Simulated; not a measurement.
# Nb2Cl10, r2SCAN: a self-consistent calculation at fixed positions

Program: an electronic-structure code (development build), plane waves with its own PAW datasets. The cell is a known structure type with other elements put in, at an estimated volume. It was generated, and needn't be a real material.

## Input

Lengths are in Å, energies in eV and positions fractional. Keys for the starting density, mixing and convergence are left out.

```yaml
crystal:
  lattice:
    - [6.163593, 0.0, 0.0]
    - [-2.957092, 6.020219, 0.0]
    - [-0.14202, -3.359215, 8.502322]
  atoms:
    - { symbol: Nb, position: [0.89344, 0.77745, 0.27635] }
    - { symbol: Nb, position: [0.10656, 0.22255, 0.72365] }
    - { symbol: Cl, position: [0.2479, 0.18731, 0.45515] }
    - { symbol: Cl, position: [0.7521, 0.81269, 0.54485] }
    - { symbol: Cl, position: [0.12329, 0.61827, 0.35255] }
    - { symbol: Cl, position: [0.87671, 0.38173, 0.64745] }
    - { symbol: Cl, position: [0.69257, 0.99432, 0.25183] }
    - { symbol: Cl, position: [0.30743, 0.00568, 0.74817] }
    - { symbol: Cl, position: [0.54584, 0.41557, 0.16637] }
    - { symbol: Cl, position: [0.45416, 0.58443, 0.83363] }
    - { symbol: Cl, position: [0.07785, 0.81505, 0.06369] }
    - { symbol: Cl, position: [0.92215, 0.18495, 0.93631] }
kpoints:
  mp_grid: { grid: [4, 3, 2], shift: [0.5, 0.0, 0.0] }
magnetization:
  spin_polarized: false
scf:
  occupations: { method: fermi_dirac, width: 0.0317 }
  lower_state_search: "off"
hamiltonian:
  pseudopotentials: { kind: paw }
  xc: r2scan
basis:
  ecutwfc: 500
```

## Result

- Free energy: -19980.5232 eV per cell, -1665.0436 eV per atom (its zero depends on the PAW datasets)
- Energy extrapolated to zero smearing: -19980.5232 eV per cell
- Valence electrons: 96
- k-points at the start of the run: 12
- Spin: not polarised

Electrons near each atom are the smooth valence density's integral over a sphere (radii in Å: Nb 1.40, Cl 1.28). The spheres may overlap, only waves up to 11 Å⁻¹ are summed, and the values aren't ionic charges.

| Atom | Electrons |
|---|---|
| Nb 1 | 11.24 |
| Nb 2 | 11.24 |
| Cl 3 | 6.24 |
| Cl 4 | 6.24 |
| Cl 5 | 6.22 |
| Cl 6 | 6.22 |
| Cl 7 | 6.22 |
| Cl 8 | 6.22 |
| Cl 9 | 6.22 |
| Cl 10 | 6.22 |
| Cl 11 | 6.22 |
| Cl 12 | 6.22 |

Long-wave Fourier components of the smooth valence density, as the integral over the cell of the density times exp(-iG·r), in electrons:

| h k l | d, Å | Re | Im |
|---|---|---|---|
| 0 0 1 | 8.502 | -5.80 | 0.00 |
| 0 1 -1 | 5.745 | -23.5 | 0.00 |
| 0 1 0 | 5.599 | 5.57 | 0.00 |
| 1 0 0 | 5.436 | 19.2 | 0.00 |
| 1 -1 0 | 5.362 | 17.2 | 0.00 |
| 1 0 -1 | 5.023 | -17.3 | 0.00 |
| 1 -1 1 | 4.926 | -16.6 | 0.00 |
| 0 0 2 | 4.251 | -19.0 | 0.00 |
| 1 0 1 | 4.236 | 9.09 | 0.00 |
| 1 -1 -1 | 4.226 | 10.7 | 0.00 |
| 0 1 -2 | 4.212 | 4.36 | 0.00 |
| 0 1 1 | 4.043 | 18.4 | 0.00 |
| 1 0 -2 | 3.699 | -7.23 | 0.00 |
| 1 -1 2 | 3.644 | -9.51 | 0.00 |

This state isn't known to be the ground state.
